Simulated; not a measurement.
# Cl5Eu, r2SCAN: a self-consistent calculation at fixed positions

Program: an electronic-structure code (development build), plane waves with its own PAW datasets. The cell is a known structure type with other elements put in, at an estimated volume. It was generated, and needn't be a real material.

## Input

Lengths are in Å, energies in eV and positions fractional. Keys for the starting density, mixing and convergence are left out.

```yaml
crystal:
  lattice:
    - [3.109906, 5.386509, 0.0]
    - [-3.109906, 5.386509, 0.0]
    - [0.0, 0.0, 5.074756]
  atoms:
    - { symbol: Cl, position: [0.3333, 0.3334, 0.0] }
    - { symbol: Cl, position: [0.6666, 0.6667, 0.0] }
    - { symbol: Cl, position: [0.5, 0.5, 0.5] }
    - { symbol: Cl, position: [0.5, 0.0, 0.5] }
    - { symbol: Cl, position: [0.0, 0.5, 0.5] }
    - { symbol: Eu, position: [0.0, 0.0, 0.0] }
kpoints:
  mp_grid: { grid: [4, 4, 4], shift: [0.0, 0.0, 0.5] }
magnetization:
  spin_polarized: false
scf:
  occupations: { method: fermi_dirac }
  lower_state_search: standard
hamiltonian:
  pseudopotentials: { kind: paw }
  xc: r2scan
basis:
  ecutwfc: 500
```

## Result

- Free energy: -14193.4124 eV per cell, -2365.5687 eV per atom (its zero depends on the PAW datasets)
- Energy extrapolated to zero smearing: -14193.2126 eV per cell
- Valence electrons: 52
- k-points at the start of the run: 32 (the crystal's symmetry wasn't imposed)
- Spin: not polarised

Electrons near each atom are the smooth valence density's integral over a sphere (radii in Å: Cl 1.28, Eu 1.40). The spheres may overlap, only waves up to 11 Å⁻¹ are summed, and the values aren't ionic charges.

| Atom | Electrons |
|---|---|
| Cl 1 | 6.05 |
| Cl 2 | 6.05 |
| Cl 3 | 6.00 |
| Cl 4 | 6.00 |
| Cl 5 | 6.00 |
| Eu 6 | 14.40 |

Long-wave Fourier components of the smooth valence density, as its integral over the cell times exp(-iG·r), in electrons:

| h k l | d, Å | Re | Im |
|---|---|---|---|
| 1 0 0 | 5.386 | 1.78 | 0.00 |
| 0 1 0 | 5.386 | 1.78 | 0.00 |
| 1 1 0 | 5.386 | 1.78 | 0.00 |
| 0 0 1 | 5.075 | 7.64 | 0.00 |
| 1 0 1 | 3.694 | 11.1 | 0.00 |
| 1 0 -1 | 3.694 | 11.1 | 0.00 |
| 0 1 1 | 3.694 | 11.1 | 0.00 |
| 0 1 -1 | 3.694 | 11.1 | 0.00 |
| 1 1 1 | 3.694 | 11.1 | 0.00 |
| 1 1 -1 | 3.694 | 11.1 | 0.00 |
| 1 -1 0 | 3.110 | 13.3 | 0.00 |
| 1 2 0 | 3.110 | 13.3 | 0.00 |
| 2 1 0 | 3.110 | 13.3 | 0.00 |
| 2 0 0 | 2.693 | 14.6 | 0.00 |

This state isn't known to be the ground state.
